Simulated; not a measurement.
# Mo4Cl12, PBE: a self-consistent calculation at fixed positions

Program: an electronic-structure code (development build), plane waves with its own PAW datasets. The cell is a slab in vacuum. It was generated, and needn't be a real material.

## Input

Lengths are in Å, energies in eV and positions fractional. Keys for the starting density, mixing and convergence are left out.

```yaml
crystal:
  lattice:
    - [22.876958, 0.0, 0.0]
    - [-0.093792, 6.294142, 0.0]
    - [0.0, 0.0, 14.32084]
  atoms:
    - { symbol: Mo, position: [0.348818, 0.259251, 0.137491] }
    - { symbol: Mo, position: [0.614091, 0.747069, 0.047459] }
    - { symbol: Mo, position: [0.846215, 0.262991, 0.153778] }
    - { symbol: Mo, position: [0.116762, 0.757427, 0.051841] }
    - { symbol: Cl, position: [0.937028, 0.411296, 0.076406] }
    - { symbol: Cl, position: [0.528338, 0.597278, 0.115404] }
    - { symbol: Cl, position: [0.793141, 0.40297, 0.0127] }
    - { symbol: Cl, position: [0.673586, 0.598076, 0.175602] }
    - { symbol: Cl, position: [0.4399, 0.104591, 0.078665] }
    - { symbol: Cl, position: [0.02341, 0.908428, 0.121233] }
    - { symbol: Cl, position: [0.292512, 0.099147, 0.013301] }
    - { symbol: Cl, position: [0.172539, 0.913337, 0.172414] }
    - { symbol: Cl, position: [0.36925, 0.566022, 0.051014] }
    - { symbol: Cl, position: [0.094377, 0.425092, 0.142727] }
    - { symbol: Cl, position: [0.866002, 0.953031, 0.051529] }
    - { symbol: Cl, position: [0.602457, 0.058776, 0.140951] }
kpoints:
  mp_grid: { grid: [1, 3, 1], shift: [0.5, 0.0, 0.0] }
magnetization:
  spin_polarized: false
scf:
  occupations: { method: fermi_dirac }
  lower_state_search: "off"
hamiltonian:
  pseudopotentials: { kind: paw }
  xc: pbe
basis:
  ecutwfc: 420
```

## Result

- Free energy: -32772.6656 eV per cell, -2048.2916 eV per atom (its zero depends on the PAW datasets)
- Energy extrapolated to zero smearing: -32771.8639 eV per cell
- Valence electrons: 140
- k-points at the start of the run: 2
- Spin: not polarised

Electrons near each atom are the smooth valence density's integral over a sphere (radii in Å: Mo 1.40, Cl 1.28). The spheres may overlap, only waves up to 11 Å⁻¹ are summed, and the values aren't ionic charges.

| Atom | Electrons |
|---|---|
| Mo 1 | 12.30 |
| Mo 2 | 12.28 |
| Mo 3 | 12.14 |
| Mo 4 | 12.20 |
| Cl 5 | 6.07 |
| Cl 6 | 6.13 |
| Cl 7 | 6.09 |
| Cl 8 | 6.11 |
| Cl 9 | 6.10 |
| Cl 10 | 6.06 |
| Cl 11 | 6.14 |
| Cl 12 | 6.15 |
| Cl 13 | 6.15 |
| Cl 14 | 6.08 |
| Cl 15 | 6.08 |
| Cl 16 | 6.12 |

Long-wave Fourier components of the smooth valence density, as the integral over the cell of the density times exp(-iG·r), in electrons:

| h k l | d, Å | Re | Im |
|---|---|---|---|
| 1 0 0 | 22.874 | -0.14 | 0.71 |
| 0 0 1 | 14.321 | 106 | -73.4 |
| 1 0 1 | 12.138 | -0.06 | -1.16 |
| 1 0 -1 | 12.138 | -1.85 | 0.50 |
| 2 0 0 | 11.437 | 0.78 | 0.31 |
| 2 0 1 | 8.937 | -0.45 | -0.21 |
| 2 0 -1 | 8.937 | 4.41 | 4.86 |
| 3 0 0 | 7.625 | -0.02 | -0.28 |
| 0 0 2 | 7.160 | 34.3 | -92.9 |
| 1 0 2 | 6.833 | -2.53 | -1.70 |
| 1 0 -2 | 6.833 | -1.80 | -1.68 |
| 3 0 1 | 6.730 | -0.17 | 0.26 |
| 3 0 -1 | 6.730 | 1.02 | -0.31 |
| 0 1 0 | 6.294 | -0.83 | -1.21 |

This state isn't known to be the ground state.
